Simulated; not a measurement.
# Y2Te2, HSE06: a self-consistent calculation at fixed positions

Program: an electronic-structure code (development build), plane waves with its own PAW datasets. The cell is strained, with displaced atoms. It was generated, and needn't be a real material.

## Input

Lengths are in Å, energies in eV and positions fractional. Keys for the starting density, mixing and convergence are left out.

```yaml
crystal:
  lattice:
    - [-2.895205, -0.139919, 2.844172]
    - [3.098957, 0.032917, 3.047923]
    - [0.172836, 6.374409, -0.107003]
  atoms:
    - { symbol: "Y", position: [0.000596, 0.989602, 0.983981] }
    - { symbol: "Y", position: [0.507551, 0.486127, 0.500461] }
    - { symbol: Te, position: [0.98192, 0.001652, 0.501179] }
    - { symbol: Te, position: [0.517455, 0.508831, 0.004288] }
kpoints:
  mp_grid: { grid: [3, 3, 2], shift: [0, 0, 0] }
magnetization:
  spin_polarized: false
scf:
  occupations: { method: fermi_dirac }
hamiltonian:
  pseudopotentials: { kind: paw }
  xc: hse06
basis:
  ecutwfc: 420
```

## Result

The hybrid ran on the mesh above. Its free energy and density were then corrected to a 5×4×3 mesh, by adding the change that a PBE run showed between the two meshes.

- Free energy: -21676.5335 eV per cell, -5419.1334 eV per atom (its zero depends on the PAW datasets)
- Valence electrons: 54
- k-points at the start of the run: 10
- Spin: not polarised

Electrons near each atom are the smooth valence density's integral over a sphere (radii in Å: Y 1.40, Te 1.40). The spheres may overlap, only waves up to 11 Å⁻¹ are summed, and the values aren't ionic charges.

| Atom | Electrons |
|---|---|
| Y 1 | 8.89 |
| Y 2 | 8.88 |
| Te 3 | 14.34 |
| Te 4 | 14.34 |

Long-wave Fourier components of the smooth valence density, as its integral over the cell times exp(-iG·r), in electrons:

| h k l | d, Å | Re | Im |
|---|---|---|---|
| 0 0 1 | 6.363 | -0.05 | 0.67 |
| 0 1 0 | 4.346 | 0.03 | 0.39 |
| 1 0 0 | 4.052 | 0.00 | 2.93 |
| 0 1 1 | 3.612 | -9.28 | 2.71 |
| 0 1 -1 | 3.566 | -9.20 | 0.69 |
| 1 0 -1 | 3.523 | -9.03 | -1.34 |
| 1 0 1 | 3.321 | -8.77 | 0.58 |
| 0 0 2 | 3.182 | 30.8 | 0.42 |
| 1 -1 0 | 2.988 | 28.8 | -0.42 |
| 1 1 0 | 2.939 | 28.2 | -0.04 |
| 1 -1 -1 | 2.767 | 0.05 | -1.56 |
| 1 1 -1 | 2.708 | -0.04 | -2.49 |
| 1 -1 1 | 2.647 | 0.07 | -0.88 |
| 1 1 1 | 2.631 | -0.18 | -1.81 |

This state isn't known to be the ground state.
